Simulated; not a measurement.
# RbSi2Rh2, PBE: a self-consistent calculation at fixed positions

Program: an electronic-structure code (development build), plane waves with its own PAW datasets. The cell is a known structure type with other elements put in, at an estimated volume. It was generated, and needn't be a real material.

## Input

Lengths are in Å, energies in eV and positions fractional. Keys for the starting density, mixing and convergence are left out.

```yaml
crystal:
  lattice:
    - [0.0, 4.331657, 0.0]
    - [4.331657, 0.0, 0.0]
    - [2.165829, 2.165829, -5.329948]
  atoms:
    - { symbol: Rb, position: [0.0, 0.0, 0.0] }
    - { symbol: Si, position: [0.375, 0.375, 0.25] }
    - { symbol: Si, position: [0.625, 0.625, 0.75] }
    - { symbol: Rh, position: [0.75, 0.25, 0.5] }
    - { symbol: Rh, position: [0.25, 0.75, 0.5] }
kpoints:
  mp_grid: { grid: [5, 5, 4], shift: [0.0, 0.0, 0.0] }
magnetization:
  spin_polarized: false
scf:
  occupations: { method: fermi_dirac, width: 0.0214 }
  lower_state_search: "off"
hamiltonian:
  pseudopotentials: { kind: paw }
  xc: pbe
basis:
  ecutwfc: 420
```

## Result

- Free energy: -17346.2111 eV per cell, -3469.2422 eV per atom (its zero depends on the PAW datasets)
- Energy extrapolated to zero smearing: -17346.2081 eV per cell
- Valence electrons: 51
- k-points at the start of the run: 33
- Spin: not polarised

Electrons near each atom are the smooth valence density's integral over a sphere (radii in Å: Rb 1.40, Si 1.40, Rh 1.40). The spheres may overlap, only waves up to 11 Å⁻¹ are summed, and the values aren't ionic charges.

| Atom | Electrons |
|---|---|
| Rb 1 | 7.56 |
| Si 2 | 3.33 |
| Si 3 | 3.33 |
| Rh 4 | 16.18 |
| Rh 5 | 16.18 |

Long-wave Fourier components of the smooth valence density, as its integral over the cell times exp(-iG·r), in electrons:

| h k l | d, Å | Re | Im |
|---|---|---|---|
| 0 0 1 | 5.330 | -22.4 | 0.00 |
| 0 1 0 | 4.013 | 2.92 | 0.00 |
| 0 1 1 | 4.013 | 2.92 | 0.00 |
| 1 0 0 | 4.013 | 2.92 | 0.00 |
| 1 0 1 | 4.013 | 2.92 | 0.00 |
| 1 1 1 | 3.063 | -15.3 | 0.00 |
| 1 -1 0 | 3.063 | -15.3 | 0.00 |
| 0 1 2 | 2.747 | 4.79 | 0.00 |
| 0 1 -1 | 2.747 | 4.78 | 0.00 |
| 1 0 2 | 2.747 | 4.79 | 0.00 |
| 1 0 -1 | 2.747 | 4.78 | 0.00 |
| 0 0 2 | 2.665 | 21.1 | 0.00 |
| 1 1 0 | 2.656 | 22.6 | 0.00 |
| 1 1 2 | 2.656 | 22.6 | 0.00 |

This state isn't known to be the ground state.
